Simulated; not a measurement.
# Cl8Zn4, r2SCAN: a self-consistent calculation at fixed positions

Program: an electronic-structure code (development build), plane waves with its own PAW datasets. The cell is disordered. It was generated, and needn't be a real material.

## Input

Lengths are in Å, energies in eV and positions fractional. Keys for the starting density, mixing and convergence are left out.

```yaml
crystal:
  lattice:
    - [7.148011, 0.676005, 0.653902]
    - [1.308578, 8.448834, 2.420336]
    - [0.801147, 0.044627, 5.860558]
  atoms:
    - { symbol: Cl, position: [0.81643, 0.717741, 0.695666] }
    - { symbol: Cl, position: [0.526808, 0.096599, 0.777745] }
    - { symbol: Cl, position: [0.590607, 0.680596, 0.194531] }
    - { symbol: Cl, position: [0.38302, 0.800198, 0.729012] }
    - { symbol: Zn, position: [0.121672, 0.537979, 0.038876] }
    - { symbol: Zn, position: [0.636032, 0.429236, 0.709873] }
    - { symbol: Zn, position: [0.637772, 0.998918, 0.290151] }
    - { symbol: Zn, position: [0.188695, 0.203936, 0.471719] }
    - { symbol: Cl, position: [0.962909, 0.951476, 0.847178] }
    - { symbol: Cl, position: [0.199627, 0.906931, 0.27724] }
    - { symbol: Cl, position: [0.00407, 0.229623, 0.004287] }
    - { symbol: Cl, position: [0.246081, 0.55196, 0.497398] }
kpoints:
  mp_grid: { grid: [3, 2, 3], shift: [0.5, 0.0, 0.0] }
magnetization:
  spin_polarized: false
scf:
  occupations: { method: fermi_dirac }
hamiltonian:
  pseudopotentials: { kind: paw }
  xc: r2scan
basis:
  ecutwfc: 500
```

## Result

- Free energy: -21968.0848 eV per cell, -1830.6737 eV per atom (its zero depends on the PAW datasets)
- Energy extrapolated to zero smearing: -21967.8953 eV per cell
- Valence electrons: 104
- k-points at the start of the run: 10
- Spin: not polarised

Electrons near each atom are the smooth valence density's integral over a sphere (radii in Å: Cl 1.28, Zn 1.40). The spheres may overlap, only waves up to 11 Å⁻¹ are summed, and the values aren't ionic charges.

| Atom | Electrons |
|---|---|
| Cl 1 | 6.00 |
| Cl 2 | 6.03 |
| Cl 3 | 6.02 |
| Cl 4 | 6.00 |
| Zn 5 | 10.49 |
| Zn 6 | 10.48 |
| Zn 7 | 10.44 |
| Zn 8 | 10.52 |
| Cl 9 | 6.01 |
| Cl 10 | 5.98 |
| Cl 11 | 6.03 |
| Cl 12 | 6.04 |

Long-wave Fourier components of the smooth valence density, as the integral over the cell of the density times exp(-iG·r), in electrons:

| h k l | d, Å | Re | Im |
|---|---|---|---|
| 0 1 0 | 8.300 | 2.97 | 3.04 |
| 1 0 0 | 6.872 | -1.34 | -6.08 |
| 1 1 0 | 5.932 | -7.49 | -0.75 |
| 0 0 1 | 5.575 | -2.73 | 5.88 |
| 0 1 1 | 5.290 | -1.98 | -4.90 |
| 1 1 1 | 4.923 | 4.65 | 15.6 |
| 1 -1 0 | 4.824 | -0.02 | 8.95 |
| 1 0 1 | 4.715 | 3.23 | 2.56 |
| 0 1 -1 | 4.165 | -6.63 | 14.3 |
| 0 2 0 | 4.150 | 11.2 | -6.34 |
| 1 0 -1 | 4.026 | 18.8 | 7.50 |
| 1 2 0 | 3.932 | -11.3 | 3.35 |
| 1 2 1 | 3.876 | 17.4 | -12.5 |
| 0 2 1 | 3.826 | -0.09 | -6.02 |

This state isn't known to be the ground state.
